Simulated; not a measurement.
# Ho2P2O8, PBE: a self-consistent calculation at fixed positions

Program: an electronic-structure code (development build), plane waves with its own PAW datasets. The cell is strained, with displaced atoms. It was generated, and needn't be a real material.

## Input

Lengths are in Å, energies in eV and positions fractional. Keys for the starting density, mixing and convergence are left out.

```yaml
crystal:
  lattice:
    - [-3.462013, 3.427057, 2.844897]
    - [3.415229, -3.490925, 2.864423]
    - [3.472255, 3.501168, -2.91789]
  atoms:
    - { symbol: Ho, position: [0.858604, 0.115927, 0.734888] }
    - { symbol: Ho, position: [0.111629, 0.852425, 0.25102] }
    - { symbol: P, position: [0.614884, 0.406567, 0.269744] }
    - { symbol: P, position: [0.349365, 0.617531, 0.739895] }
    - { symbol: O, position: [0.286856, 0.202616, 0.053265] }
    - { symbol: O, position: [0.184473, 0.61219, 0.904698] }
    - { symbol: O, position: [0.679395, 0.224852, 0.458048] }
    - { symbol: O, position: [0.218507, 0.299346, 0.593076] }
    - { symbol: O, position: [0.715123, 0.770903, 0.90665] }
    - { symbol: O, position: [0.784942, 0.713499, 0.425714] }
    - { symbol: O, position: [0.403855, 0.814601, 0.604916] }
    - { symbol: O, position: [0.79768, 0.347433, 0.075232] }
kpoints:
  mp_grid: { grid: [4, 4, 4], shift: [0.5, 0.0, 0.5] }
magnetization:
  spin_polarized: false
scf:
  occupations: { method: fermi_dirac }
  lower_state_search: "off"
hamiltonian:
  pseudopotentials: { kind: paw }
  xc: pbe
basis:
  ecutwfc: 420
```

## Result

- Free energy: -28692.8604 eV per cell, -2391.0717 eV per atom (its zero depends on the PAW datasets)
- Energy extrapolated to zero smearing: -28692.1407 eV per cell
- Valence electrons: 100
- k-points at the start of the run: 32
- Spin: not polarised

Electrons near each atom are the smooth valence density's integral over a sphere (radii in Å: Ho 1.40, P 1.39, O 0.95). The spheres may overlap, only waves up to 11 Å⁻¹ are summed, and the values aren't ionic charges.

| Atom | Electrons |
|---|---|
| Ho 1 | 19.46 |
| Ho 2 | 19.03 |
| P 3 | 9.34 |
| P 4 | 10.61 |
| O 5 | 5.93 |
| O 6 | 6.02 |
| O 7 | 5.76 |
| O 8 | 6.06 |
| O 9 | 5.84 |
| O 10 | 6.17 |
| O 11 | 6.06 |
| O 12 | 5.75 |

Long-wave Fourier components of the smooth valence density, as its integral over the cell times exp(-iG·r), in electrons:

| h k l | d, Å | Re | Im |
|---|---|---|---|
| 0 0 1 | 4.890 | -2.13 | 4.31 |
| 1 -1 0 | 4.877 | -1.82 | 1.63 |
| 0 1 -1 | 4.453 | -17.9 | -1.78 |
| 1 0 -1 | 4.429 | 14.7 | -0.12 |
| 0 1 0 | 4.361 | 13.1 | 1.47 |
| 1 0 0 | 4.359 | 16.2 | 3.79 |
| 1 -1 1 | 3.463 | -40.8 | -3.17 |
| 1 -1 -1 | 3.443 | 41.4 | -1.87 |
| 1 1 -1 | 2.854 | -2.00 | 2.49 |
| 0 1 -2 | 2.753 | -2.01 | -2.36 |
| 1 0 -2 | 2.743 | -8.04 | 0.28 |
| 1 -2 1 | 2.732 | -3.78 | 1.48 |
| 2 -1 -1 | 2.716 | 5.63 | 0.56 |
| 1 -2 0 | 2.705 | -10.1 | -0.33 |

This state isn't known to be the ground state.
